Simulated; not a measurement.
# B4Lu2, a composed functional: a self-consistent calculation at fixed positions

Program: an electronic-structure code (development build), plane waves with its own PAW datasets. The cell is strained, with displaced atoms. It was generated, and needn't be a real material.

## Input

Lengths are in Å, energies in eV and positions fractional. Keys for the starting density, mixing and convergence are left out.

```yaml
crystal:
  lattice:
    - [3.204086, 0.004775, -3.773982]
    - [-1.607931, 2.828956, -0.008773]
    - [3.328267, 0.053325, 3.882686]
  atoms:
    - { symbol: B, position: [0.393431, 0.636335, 0.910971] }
    - { symbol: B, position: [0.858539, 0.587825, 0.383897] }
    - { symbol: B, position: [0.122866, 0.275001, 0.539059] }
    - { symbol: B, position: [0.633312, 0.36099, 0.166793] }
    - { symbol: Lu, position: [0.979343, 0.032275, 0.01357] }
    - { symbol: Lu, position: [0.485878, 0.971084, 0.467686] }
kpoints:
  mp_grid: { grid: [4, 6, 4], shift: [0.0, 0.0, 0.0] }
magnetization:
  spin_polarized: false
scf:
  occupations: { method: fermi_dirac }
  lower_state_search: "off"
hamiltonian:
  pseudopotentials: { kind: paw }
  xc: { exchange: b88, correlation: pbe }
basis:
  ecutwfc: 420
```

## Result

- Free energy: -30159.0752 eV per cell, -5026.5125 eV per atom (its zero depends on the PAW datasets)
- Energy extrapolated to zero smearing: -30159.0379 eV per cell
- Valence electrons: 62
- k-points at the start of the run: 52
- Spin: not polarised

Electrons near each atom are the smooth valence density's integral over a sphere (radii in Å: B 1.15, Lu 1.40). The spheres may overlap, only waves up to 11 Å⁻¹ are summed, and the values aren't ionic charges.

| Atom | Electrons |
|---|---|
| B 1 | 2.71 |
| B 2 | 3.63 |
| B 3 | 2.86 |
| B 4 | 3.61 |
| Lu 5 | 23.17 |
| Lu 6 | 23.29 |

Long-wave Fourier components of the smooth valence density, as the integral over the cell of the density times exp(-iG·r), in electrons:

| h k l | d, Å | Re | Im |
|---|---|---|---|
| 0 0 1 | 4.652 | -0.50 | -7.84 |
| 1 0 0 | 4.500 | -0.36 | 1.31 |
| 1 0 -1 | 3.826 | 31.1 | 1.98 |
| 0 1 -1 | 3.000 | 0.53 | -1.64 |
| 1 -1 0 | 2.988 | -0.33 | 6.86 |
| 1 0 1 | 2.853 | 32.2 | 5.36 |
| 0 1 0 | 2.843 | 29.6 | -1.02 |
| 1 -1 1 | 2.810 | 28.8 | 6.80 |
| 1 0 -2 | 2.360 | 0.61 | 7.55 |
| 0 0 2 | 2.326 | 28.0 | 3.78 |
| 2 0 -1 | 2.299 | -0.26 | 5.09 |
| 1 -1 -1 | 2.296 | 28.1 | 1.59 |
| 0 1 -2 | 2.289 | 29.9 | -2.97 |
| 1 1 -1 | 2.269 | 30.5 | 1.67 |

This state isn't known to be the ground state.
